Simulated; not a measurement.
# Co2CrGa, r2SCAN: a self-consistent calculation at fixed positions

Program: an electronic-structure code (development build), plane waves with its own PAW datasets. The cell matches entry 1524165 of the Crystallography Open Database, at 1.048 times its volume per atom.

## Input

Lengths are in Å, energies in eV and positions fractional. Keys for the starting density, mixing and convergence are left out.

```yaml
crystal:
  lattice:
    - [0.0, 2.947853, 2.947853]
    - [2.947853, 0.0, 2.947853]
    - [2.947853, 2.947853, 0.0]
  atoms:
    - { symbol: Co, position: [0.25, 0.25, 0.25] }
    - { symbol: Co, position: [0.75, 0.75, 0.75] }
    - { symbol: Cr, position: [0.0, 0.0, 0.0] }
    - { symbol: Ga, position: [0.5, 0.5, 0.5] }
kpoints:
  mp_grid: { grid: [5, 5, 5], shift: [0.0, 0.0, 0.0] }
magnetization:
  spin_polarized: false
scf:
  occupations: { method: gaussian, width: 0.0231 }
  lower_state_search: "off"
hamiltonian:
  pseudopotentials: { kind: paw }
  xc: r2scan
basis:
  ecutwfc: 500
```

## Result

- Free energy: -17434.6081 eV per cell, -4358.6520 eV per atom (its zero depends on the PAW datasets)
- Energy extrapolated to zero smearing: -17434.6053 eV per cell
- Valence electrons: 61
- k-points at the start of the run: 10
- Spin: not polarised

Electrons near each atom are the smooth valence density's integral over a sphere (radii in Å: Co 1.39, Cr 1.40, Ga 1.40). The spheres may overlap, only waves up to 11 Å⁻¹ are summed, and the values aren't ionic charges.

| Atom | Electrons |
|---|---|
| Co 1 | 16.90 |
| Co 2 | 16.90 |
| Cr 3 | 13.57 |
| Ga 4 | 12.46 |

Long-wave Fourier components of the smooth valence density, as its integral over the cell times exp(-iG·r), in electrons:

| h k l | d, Å | Re | Im |
|---|---|---|---|
| 0 0 1 | 3.404 | 0.40 | 0.00 |
| 0 1 0 | 3.404 | 0.40 | 0.00 |
| 1 0 0 | 3.404 | 0.40 | 0.00 |
| 1 1 1 | 3.404 | 0.40 | 0.00 |
| 0 1 1 | 2.948 | -6.82 | 0.00 |
| 1 0 1 | 2.948 | -6.82 | 0.00 |
| 1 1 0 | 2.948 | -6.82 | 0.00 |
| 0 1 -1 | 2.084 | 33.7 | 0.00 |
| 1 0 -1 | 2.084 | 33.7 | 0.00 |
| 1 1 2 | 2.084 | 33.7 | 0.00 |
| 1 2 1 | 2.084 | 33.7 | 0.00 |
| 1 -1 0 | 2.084 | 33.7 | 0.00 |
| 2 1 1 | 2.084 | 33.7 | 0.00 |
| 0 1 2 | 1.778 | -0.63 | 0.00 |

This state isn't known to be the ground state.
